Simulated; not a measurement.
# KYbS2GaHGeCa, PBE: a self-consistent calculation at fixed positions

Program: an electronic-structure code (development build), plane waves with its own PAW datasets. The cell is a stack of two films. It was generated, and needn't be a real material.

## Input

Lengths are in Å, energies in eV and positions fractional. Keys for the starting density, mixing and convergence are left out.

```yaml
crystal:
  lattice:
    - [4.026197, -0.01283, -0.013697]
    - [2.024208, -3.459586, -0.012729]
    - [-0.041855, 0.020749, 12.513377]
  atoms:
    - { symbol: K, position: [0.649701, 0.596834, 0.484242] }
    - { symbol: Yb, position: [0.340588, 0.252105, 0.196293] }
    - { symbol: S, position: [0.660738, 0.560044, 0.082712] }
    - { symbol: S, position: [0.985811, 0.924322, 0.308089] }
    - { symbol: Ga, position: [0.052908, 0.735376, 0.726776] }
    - { symbol: H, position: [0.01703, 0.75393, 0.871505] }
    - { symbol: Ge, position: [0.732068, 0.383746, 0.669645] }
    - { symbol: Ca, position: [0.359689, 0.09198, 0.9034] }
kpoints:
  mp_grid: { grid: [5, 5, 2], shift: [0.5, 0.0, 0.0] }
magnetization:
  spin_polarized: false
scf:
  occupations: { method: fermi_dirac, width: 0.0178 }
  lower_state_search: "off"
hamiltonian:
  pseudopotentials: { kind: paw }
  xc: pbe
basis:
  ecutwfc: 420
```

## Result

- Free energy: -27054.0726 eV per cell, -3381.7591 eV per atom (its zero depends on the PAW datasets)
- Energy extrapolated to zero smearing: -27054.0677 eV per cell
- Valence electrons: 83
- k-points at the start of the run: 26
- Spin: not polarised

Electrons near each atom are the smooth valence density's integral over a sphere (radii in Å: K 1.40, Yb 1.40, S 1.32, Ga 1.40, H 0.66, Ge 1.40, Ca 1.40). The spheres may overlap, only waves up to 11 Å⁻¹ are summed, and the values aren't ionic charges.

| Atom | Electrons |
|---|---|
| K 1 | 8.00 |
| Yb 2 | 22.07 |
| S 3 | 5.38 |
| S 4 | 5.40 |
| Ga 5 | 12.26 |
| H 6 | 0.67 |
| Ge 7 | 13.15 |
| Ca 8 | 8.41 |

Long-wave Fourier components of the smooth valence density, as its integral over the cell times exp(-iG·r), in electrons:

| h k l | d, Å | Re | Im |
|---|---|---|---|
| 0 0 1 | 12.513 | 2.18 | -0.50 |
| 0 0 2 | 6.257 | -25.8 | -18.3 |
| 0 0 3 | 4.171 | -5.14 | 3.25 |
| 1 1 0 | 3.488 | -6.83 | 3.96 |
| 1 0 0 | 3.469 | -6.44 | -4.77 |
| 0 1 0 | 3.453 | -8.50 | -11.5 |
| 1 1 -1 | 3.366 | -20.1 | -10.3 |
| 1 1 1 | 3.353 | -8.41 | 23.1 |
| 1 0 -1 | 3.346 | 9.07 | -28.9 |
| 1 0 1 | 3.339 | -20.7 | -2.19 |
| 0 1 -1 | 3.332 | 25.1 | -3.39 |
| 0 1 1 | 3.326 | -7.30 | -13.8 |
| 0 0 4 | 3.128 | 5.59 | 30.7 |
| 1 1 -2 | 3.056 | 0.29 | -18.3 |

This state isn't known to be the ground state.
